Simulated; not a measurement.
# Zr2Se2Ge2Nd4Pb2Ni4, PBE: a self-consistent calculation at fixed positions

Program: an electronic-structure code (development build), plane waves with its own PAW datasets. The cell is a stack of two films. It was generated, and needn't be a real material.

## Input

Lengths are in Å, energies in eV and positions fractional. Keys for the starting density, mixing and convergence are left out.

```yaml
crystal:
  lattice:
    - [3.679382, 1.3e-05, -0.001567]
    - [-2.8e-05, -7.965325, 0.019989]
    - [-0.005274, -0.030638, 12.355549]
  atoms:
    - { symbol: Zr, position: [0.443683, 0.097878, 0.078569] }
    - { symbol: Zr, position: [0.938713, 0.606771, 0.23799] }
    - { symbol: Se, position: [0.427008, 0.469723, 0.079602] }
    - { symbol: Se, position: [0.943587, 0.236577, 0.232233] }
    - { symbol: Ge, position: [0.423048, 0.861695, 0.229722] }
    - { symbol: Ge, position: [0.948738, 0.854541, 0.077018] }
    - { symbol: Nd, position: [0.552388, 0.84589, 0.602756] }
    - { symbol: Nd, position: [0.549041, 0.689158, 0.911371] }
    - { symbol: Nd, position: [0.557161, 0.188095, 0.394528] }
    - { symbol: Nd, position: [0.573679, 0.340619, 0.696989] }
    - { symbol: Pb, position: [0.055676, 0.015168, 0.806916] }
    - { symbol: Pb, position: [0.053191, 0.513551, 0.499326] }
    - { symbol: Ni, position: [0.054248, 0.651891, 0.723237] }
    - { symbol: Ni, position: [0.06518, 0.890049, 0.426221] }
    - { symbol: Ni, position: [0.072827, 0.385182, 0.888393] }
    - { symbol: Ni, position: [0.05914, 0.141144, 0.581142] }
kpoints:
  mp_grid: { grid: [5, 3, 2], shift: [0.0, 0.0, 0.5] }
magnetization:
  spin_polarized: false
scf:
  occupations: { method: fermi_dirac }
  lower_state_search: "off"
hamiltonian:
  pseudopotentials: { kind: paw }
  xc: pbe
basis:
  ecutwfc: 420
```

## Result

- Free energy: -104391.8206 eV per cell, -6524.4888 eV per atom (its zero depends on the PAW datasets)
- Energy extrapolated to zero smearing: -104390.6505 eV per cell
- Valence electrons: 240
- k-points at the start of the run: 15
- Spin: not polarised

Electrons near each atom are the smooth valence density's integral over a sphere (radii in Å: Zr 1.40, Se 1.40, Ge 1.40, Nd 1.40, Pb 1.40, Ni 1.38). The spheres may overlap, only waves up to 11 Å⁻¹ are summed, and the values aren't ionic charges.

| Atom | Electrons |
|---|---|
| Zr 1 | 10.00 |
| Zr 2 | 9.89 |
| Se 3 | 15.08 |
| Se 4 | 15.26 |
| Ge 5 | 13.11 |
| Ge 6 | 13.25 |
| Nd 7 | 11.59 |
| Nd 8 | 11.60 |
| Nd 9 | 11.68 |
| Nd 10 | 11.58 |
| Pb 11 | 12.05 |
| Pb 12 | 12.08 |
| Ni 13 | 17.47 |
| Ni 14 | 17.36 |
| Ni 15 | 17.25 |
| Ni 16 | 17.52 |

Long-wave Fourier components of the smooth valence density, as its integral over the cell times exp(-iG·r), in electrons:

| h k l | d, Å | Re | Im |
|---|---|---|---|
| 0 0 1 | 12.355 | -3.42 | 1.81 |
| 0 1 0 | 7.965 | 5.07 | 3.13 |
| 0 1 1 | 6.710 | -21.9 | -12.0 |
| 0 1 -1 | 6.679 | -20.2 | 20.7 |
| 0 0 2 | 6.178 | -4.96 | -17.5 |
| 0 1 2 | 4.893 | 6.56 | -6.17 |
| 0 1 -2 | 4.870 | 3.42 | 2.63 |
| 0 0 3 | 4.119 | -16.0 | -2.20 |
| 0 2 0 | 3.983 | -4.88 | 10.8 |
| 0 2 1 | 3.796 | 20.4 | 17.4 |
| 0 2 -1 | 3.785 | -4.35 | 8.89 |
| 1 0 0 | 3.679 | 42.5 | -19.8 |
| 0 1 3 | 3.666 | 15.1 | -2.86 |
| 0 1 -3 | 3.651 | -18.1 | 8.62 |

This state isn't known to be the ground state.
